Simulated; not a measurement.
# Se6CoSn, PBE: a self-consistent calculation at fixed positions

Program: an electronic-structure code (development build), plane waves with its own PAW datasets. The cell is a known structure type with other elements put in, then strained and with its atoms displaced. It was generated, and needn't be a real material.

## Input

Lengths are in Å, energies in eV and positions fractional. Keys for the starting density, mixing and convergence are left out.

```yaml
crystal:
  lattice:
    - [6.678675, 0.014887, -0.148325]
    - [-3.326445, 5.688411, -0.022542]
    - [-0.140791, -3.896754, 6.004349]
  atoms:
    - { symbol: Se, position: [0.442572, 0.220302, 0.28014] }
    - { symbol: Se, position: [0.05871, 0.467796, 0.299014] }
    - { symbol: Se, position: [0.809176, 0.800317, 0.236606] }
    - { symbol: Se, position: [0.60711, 0.741873, 0.764835] }
    - { symbol: Se, position: [0.951314, 0.581958, 0.753892] }
    - { symbol: Se, position: [0.1702, 0.175161, 0.774803] }
    - { symbol: Co, position: [0.50479, 0.016673, 0.542498] }
    - { symbol: Sn, position: [0.009276, 0.966246, 0.971379] }
kpoints:
  mp_grid: { grid: [4, 4, 3], shift: [0.0, 0.0, 0.0] }
magnetization:
  spin_polarized: false
scf:
  occupations: { method: fermi_dirac }
  lower_state_search: "off"
hamiltonian:
  pseudopotentials: { kind: paw }
  xc: pbe
basis:
  ecutwfc: 420
```

## Result

- Free energy: -43955.4313 eV per cell, -5494.4289 eV per atom (its zero depends on the PAW datasets)
- Energy extrapolated to zero smearing: -43955.2256 eV per cell
- Valence electrons: 127
- k-points at the start of the run: 26
- Spin: not polarised

Electrons near each atom are the smooth valence density's integral over a sphere (radii in Å: Se 1.40, Co 1.39, Sn 1.40). The spheres may overlap, only waves up to 11 Å⁻¹ are summed, and the values aren't ionic charges.

| Atom | Electrons |
|---|---|
| Se 1 | 14.68 |
| Se 2 | 14.63 |
| Se 3 | 14.64 |
| Se 4 | 14.93 |
| Se 5 | 15.27 |
| Se 6 | 14.89 |
| Co 7 | 15.75 |
| Sn 8 | 13.07 |

Long-wave Fourier components of the smooth valence density, as its integral over the cell times exp(-iG·r), in electrons:

| h k l | d, Å | Re | Im |
|---|---|---|---|
| 0 0 1 | 5.933 | -5.25 | 6.91 |
| 1 -1 0 | 5.505 | 14.2 | -10.5 |
| 0 1 -1 | 5.476 | 12.4 | 2.45 |
| 1 0 0 | 5.399 | 10.3 | 3.45 |
| 1 0 -1 | 4.966 | 22.0 | -0.97 |
| 1 -1 1 | 4.783 | 24.7 | 5.33 |
| 0 1 0 | 4.724 | 12.4 | 5.68 |
| 0 1 -2 | 3.564 | 22.6 | 3.95 |
| 1 -1 -1 | 3.556 | 33.5 | -5.85 |
| 1 0 1 | 3.432 | 23.1 | 3.24 |
| 2 -1 0 | 3.337 | 3.12 | 5.08 |
| 1 1 -1 | 3.304 | -11.3 | -3.68 |
| 1 -2 1 | 3.295 | -13.6 | -7.42 |
| 1 0 -2 | 3.107 | -20.5 | -15.7 |

This state isn't known to be the ground state.
